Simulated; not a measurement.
# Ag2S4Fe2, a composed functional: a self-consistent calculation at fixed positions

Program: an electronic-structure code (development build), plane waves with its own PAW datasets. The cell matches entry 1509337 of the Crystallography Open Database, at 1.017 times its volume per atom.

## Input

Lengths are in Å, energies in eV and positions fractional. Keys for the starting density, mixing and convergence are left out.

```yaml
crystal:
  lattice:
    - [-2.84568976, 2.84568976, 5.17855203]
    - [2.84568976, -2.84568976, 5.17855203]
    - [2.84568976, 2.84568976, -5.17855203]
  atoms:
    - { symbol: Ag, position: [0.0, 0.0, 0.0] }
    - { symbol: Ag, position: [0.75, 0.25, 0.5] }
    - { symbol: S, position: [0.375, 0.415, 0.54] }
    - { symbol: S, position: [0.585, 0.125, 0.96] }
    - { symbol: S, position: [0.875, 0.835, 0.46] }
    - { symbol: S, position: [0.165, 0.625, 0.04] }
    - { symbol: Fe, position: [0.5, 0.5, 0.0] }
    - { symbol: Fe, position: [0.25, 0.75, 0.5] }
kpoints:
  mp_grid: { grid: [4, 4, 5], shift: [0.0, 0.0, 0.0] }
magnetization:
  spin_polarized: false
scf:
  occupations: { method: fermi_dirac }
  lower_state_search: "off"
hamiltonian:
  pseudopotentials: { kind: paw }
  xc:
    exchange: { pbe: { weight: 1.0, kappa: 0.565, mu: 0.1442 } }
    correlation: pbe
basis:
  ecutwfc: 420
```

## Result

- Free energy: -27498.1378 eV per cell, -3437.2672 eV per atom (its zero depends on the PAW datasets)
- Energy extrapolated to zero smearing: -27497.9871 eV per cell
- Valence electrons: 94
- k-points at the start of the run: 27
- Spin: not polarised

Electrons near each atom are the smooth valence density's integral over a sphere (radii in Å: Ag 1.40, S 1.32, Fe 1.40). The spheres may overlap, only waves up to 11 Å⁻¹ are summed, and the values aren't ionic charges.

| Atom | Electrons |
|---|---|
| Ag 1 | 18.02 |
| Ag 2 | 18.02 |
| S 3 | 5.34 |
| S 4 | 5.34 |
| S 5 | 5.34 |
| S 6 | 5.34 |
| Fe 7 | 15.77 |
| Fe 8 | 15.77 |

Long-wave Fourier components of the smooth valence density, as its integral over the cell times exp(-iG·r), in electrons:

| h k l | d, Å | Re | Im |
|---|---|---|---|
| 0 1 0 | 4.988 | 0.65 | -0.65 |
| 0 1 -1 | 4.988 | 0.65 | 0.65 |
| 1 0 0 | 4.988 | 0.65 | 0.65 |
| 1 0 -1 | 4.988 | 0.65 | -0.65 |
| 0 2 -1 | 3.178 | 49.6 | -10.9 |
| 1 1 0 | 3.178 | 49.6 | 10.9 |
| 1 1 -2 | 3.178 | 49.6 | 10.9 |
| 2 0 -1 | 3.178 | 49.6 | -10.9 |
| 1 2 -2 | 2.952 | 2.09 | -2.09 |
| 1 2 -1 | 2.952 | 2.09 | 2.09 |
| 2 1 -1 | 2.952 | 2.09 | -2.09 |
| 2 1 -2 | 2.952 | 2.09 | 2.09 |
| 1 -1 1 | 2.846 | 37.6 | 0.00 |
| 1 -1 -1 | 2.846 | 37.6 | 0.00 |

This state isn't known to be the ground state.
